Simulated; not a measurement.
# BiAgCs2Br6, a composed functional: a self-consistent calculation at fixed positions

Program: an electronic-structure code (development build), plane waves with its own PAW datasets. The cell matches entry 4131244 of the Crystallography Open Database, at 0.997 times its volume per atom.

## Input

Lengths are in Å, energies in eV and positions fractional. Keys for the starting density, mixing and convergence are left out.

```yaml
crystal:
  lattice:
    - [0.0, 5.609896, 5.609896]
    - [5.609896, 0.0, 5.609896]
    - [5.609896, 5.609896, 0.0]
  atoms:
    - { symbol: Bi, position: [0.0, 0.0, 0.0] }
    - { symbol: Ag, position: [0.5, 0.5, 0.5] }
    - { symbol: Cs, position: [0.25, 0.25, 0.25] }
    - { symbol: Cs, position: [0.75, 0.75, 0.75] }
    - { symbol: Br, position: [0.25055, 0.74945, 0.25055] }
    - { symbol: Br, position: [0.25055, 0.74945, 0.74945] }
    - { symbol: Br, position: [0.74945, 0.25055, 0.74945] }
    - { symbol: Br, position: [0.74945, 0.25055, 0.25055] }
    - { symbol: Br, position: [0.25055, 0.25055, 0.74945] }
    - { symbol: Br, position: [0.74945, 0.74945, 0.25055] }
kpoints:
  mp_grid: { grid: [2, 2, 2], shift: [0, 0, 0] }
magnetization:
  spin_polarized: false
scf:
  occupations: { method: methfessel_paxton, width: 0.0306 }
hamiltonian:
  pseudopotentials: { kind: paw }
  xc:
    exchange: pbe
    correlation: pbe
    exx: { coeff: 0.305, omega: 0.221 }
basis:
  ecutwfc: 420
```

## Result

The hybrid ran on the mesh above. Its free energy and density were then corrected to a 3×3×3 mesh, by adding the change that a PBE run showed between the two meshes.

- Free energy: -48074.0607 eV per cell, -4807.4061 eV per atom (its zero depends on the PAW datasets)
- Valence electrons: 94
- k-points at the start of the run: 3
- Spin: not polarised

Electrons near each atom are the smooth valence density's integral over a sphere (radii in Å: Bi 1.40, Ag 1.40, Cs 1.40, Br 1.40). The spheres may overlap, only waves up to 11 Å⁻¹ are summed, and the values aren't ionic charges.

| Atom | Electrons |
|---|---|
| Bi 1 | 12.58 |
| Ag 2 | 17.91 |
| Cs 3 | 6.68 |
| Cs 4 | 6.68 |
| Br 5 | 6.12 |
| Br 6 | 6.12 |
| Br 7 | 6.12 |
| Br 8 | 6.12 |
| Br 9 | 6.12 |
| Br 10 | 6.12 |

Long-wave Fourier components of the smooth valence density, as its integral over the cell times exp(-iG·r), in electrons:

| h k l | d, Å | Re | Im |
|---|---|---|---|
| 0 0 1 | 6.478 | -4.74 | 0.00 |
| 0 1 0 | 6.478 | -4.74 | 0.00 |
| 1 0 0 | 6.478 | -4.74 | 0.00 |
| 1 1 1 | 6.478 | -4.74 | 0.00 |
| 0 1 1 | 5.610 | 27.0 | 0.00 |
| 1 0 1 | 5.610 | 27.0 | 0.00 |
| 1 1 0 | 5.610 | 27.0 | 0.00 |
| 0 1 -1 | 3.967 | 25.2 | 0.00 |
| 1 0 -1 | 3.967 | 25.2 | 0.00 |
| 1 1 2 | 3.967 | 25.2 | 0.00 |
| 1 -1 0 | 3.967 | 25.2 | 0.00 |
| 1 2 1 | 3.967 | 25.2 | 0.00 |
| 2 1 1 | 3.967 | 25.2 | 0.00 |
| 0 1 2 | 3.383 | -4.92 | 0.00 |

This state isn't known to be the ground state.
